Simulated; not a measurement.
# KScS2, PBE: a self-consistent calculation at fixed positions

Program: an electronic-structure code (development build), plane waves with its own PAW datasets. The cell is strained, with displaced atoms. It was generated, and needn't be a real material.

## Input

Lengths are in Å, energies in eV and positions fractional. Keys for the starting density, mixing and convergence are left out.

```yaml
crystal:
  lattice:
    - [3.832502, 0.01424, -0.002345]
    - [-1.903918, 3.309905, 0.000967]
    - [-0.012677, -2.211799, 7.286591]
  atoms:
    - { symbol: K, position: [0.016492, 0.027385, 0.022194] }
    - { symbol: Sc, position: [0.567692, 0.025116, 0.507885] }
    - { symbol: S, position: [0.268131, 0.518768, 0.691625] }
    - { symbol: S, position: [0.72775, 0.476081, 0.295581] }
kpoints:
  mp_grid: { grid: [6, 6, 3], shift: [0.0, 0.0, 0.5] }
magnetization:
  spin_polarized: false
scf:
  occupations: { method: fermi_dirac }
  lower_state_search: "off"
hamiltonian:
  pseudopotentials: { kind: paw }
  xc: pbe
basis:
  ecutwfc: 420
```

## Result

- Free energy: -5484.5013 eV per cell, -1371.1253 eV per atom (its zero depends on the PAW datasets)
- Energy extrapolated to zero smearing: -5484.5013 eV per cell
- Valence electrons: 32
- k-points at the start of the run: 56
- Spin: not polarised

Electrons near each atom are the smooth valence density's integral over a sphere (radii in Å: K 1.40, Sc 1.40, S 1.32). The spheres may overlap, only waves up to 11 Å⁻¹ are summed, and the values aren't ionic charges.

| Atom | Electrons |
|---|---|
| K 1 | 7.90 |
| Sc 2 | 9.53 |
| S 3 | 5.41 |
| S 4 | 5.40 |

Long-wave Fourier components of the smooth valence density, as its integral over the cell times exp(-iG·r), in electrons:

| h k l | d, Å | Re | Im |
|---|---|---|---|
| 0 0 1 | 7.286 | -5.30 | -0.78 |
| 0 0 2 | 3.643 | 7.15 | -2.78 |
| 1 0 0 | 3.291 | -1.47 | 2.22 |
| 0 1 -1 | 3.280 | 1.62 | 0.47 |
| 1 -1 0 | 3.271 | -1.06 | 2.15 |
| 1 0 -1 | 3.186 | 6.10 | -2.10 |
| 0 1 0 | 3.174 | 5.84 | -2.05 |
| 1 -1 1 | 3.165 | 5.96 | -2.64 |
| 1 0 1 | 2.842 | 14.8 | -3.61 |
| 0 1 -2 | 2.836 | 14.1 | -0.07 |
| 1 -1 -1 | 2.831 | 15.1 | -0.52 |
| 1 0 -2 | 2.650 | 2.01 | 2.41 |
| 0 1 1 | 2.642 | -0.44 | -0.14 |
| 1 -1 2 | 2.637 | 1.66 | 1.32 |

This state isn't known to be the ground state.
